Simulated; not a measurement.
# Pt2In4, r2SCAN0: a self-consistent calculation at fixed positions

Program: an electronic-structure code (development build), plane waves with its own PAW datasets. The cell is strained, with displaced atoms. It was generated, and needn't be a real material.

## Input

Lengths are in Å, energies in eV and positions fractional. Keys for the starting density, mixing and convergence are left out.

```yaml
crystal:
  lattice:
    - [-3.235109, 6.459129, 3.230439]
    - [3.232201, -0.000946, 3.229424]
    - [3.234995, 3.231378, -0.00374]
  atoms:
    - { symbol: Pt, position: [0.994359, 0.011695, 0.004604] }
    - { symbol: Pt, position: [0.497946, 0.503789, 0.979511] }
    - { symbol: In, position: [0.101439, 0.37997, 0.250486] }
    - { symbol: In, position: [0.615344, 0.850061, 0.279983] }
    - { symbol: In, position: [0.380403, 0.091828, 0.765313] }
    - { symbol: In, position: [0.88784, 0.604031, 0.767849] }
kpoints:
  mp_grid: { grid: [1, 3, 3], shift: [0, 0, 0] }
magnetization:
  spin_polarized: false
scf:
  occupations: { method: fermi_dirac }
hamiltonian:
  pseudopotentials: { kind: paw }
  xc: r2scan0
basis:
  ecutwfc: 500
```

## Result

The hybrid ran on the mesh above. Its free energy and density were then corrected to a 3×5×5 mesh, by adding the change that an r2SCAN run showed between the two meshes.

- Free energy: -47516.7822 eV per cell, -7919.4637 eV per atom (its zero depends on the PAW datasets)
- Valence electrons: 88
- k-points at the start of the run: 5
- Spin: not polarised

Electrons near each atom are the smooth valence density's integral over a sphere (radii in Å: Pt 1.40, In 1.40). The spheres may overlap, only waves up to 11 Å⁻¹ are summed, and the values aren't ionic charges.

| Atom | Electrons |
|---|---|
| Pt 1 | 17.16 |
| Pt 2 | 17.13 |
| In 3 | 11.47 |
| In 4 | 11.46 |
| In 5 | 11.45 |
| In 6 | 11.49 |

Long-wave Fourier components of the smooth valence density, as the integral over the cell of the density times exp(-iG·r), in electrons:

| h k l | d, Å | Re | Im |
|---|---|---|---|
| 1 0 0 | 7.464 | 1.01 | 0.76 |
| 1 0 1 | 3.899 | 2.36 | -3.22 |
| 0 1 1 | 3.899 | -0.62 | -2.20 |
| 0 1 0 | 3.897 | -0.92 | 1.05 |
| 0 0 1 | 3.736 | 26.0 | 1.39 |
| 2 0 0 | 3.732 | 31.6 | 1.57 |
| 1 -1 0 | 3.731 | 21.1 | 2.21 |
| 1 1 1 | 3.730 | 24.6 | 0.63 |
| 1 -1 -1 | 3.234 | -8.61 | 0.31 |
| 1 1 0 | 3.232 | -8.37 | -5.06 |
| 2 0 1 | 3.231 | -8.14 | 4.00 |
| 1 0 -1 | 2.969 | 0.53 | 1.41 |
| 2 -1 0 | 2.966 | -2.39 | 2.55 |
| 2 1 1 | 2.963 | -2.00 | -1.95 |

This state isn't known to be the ground state.
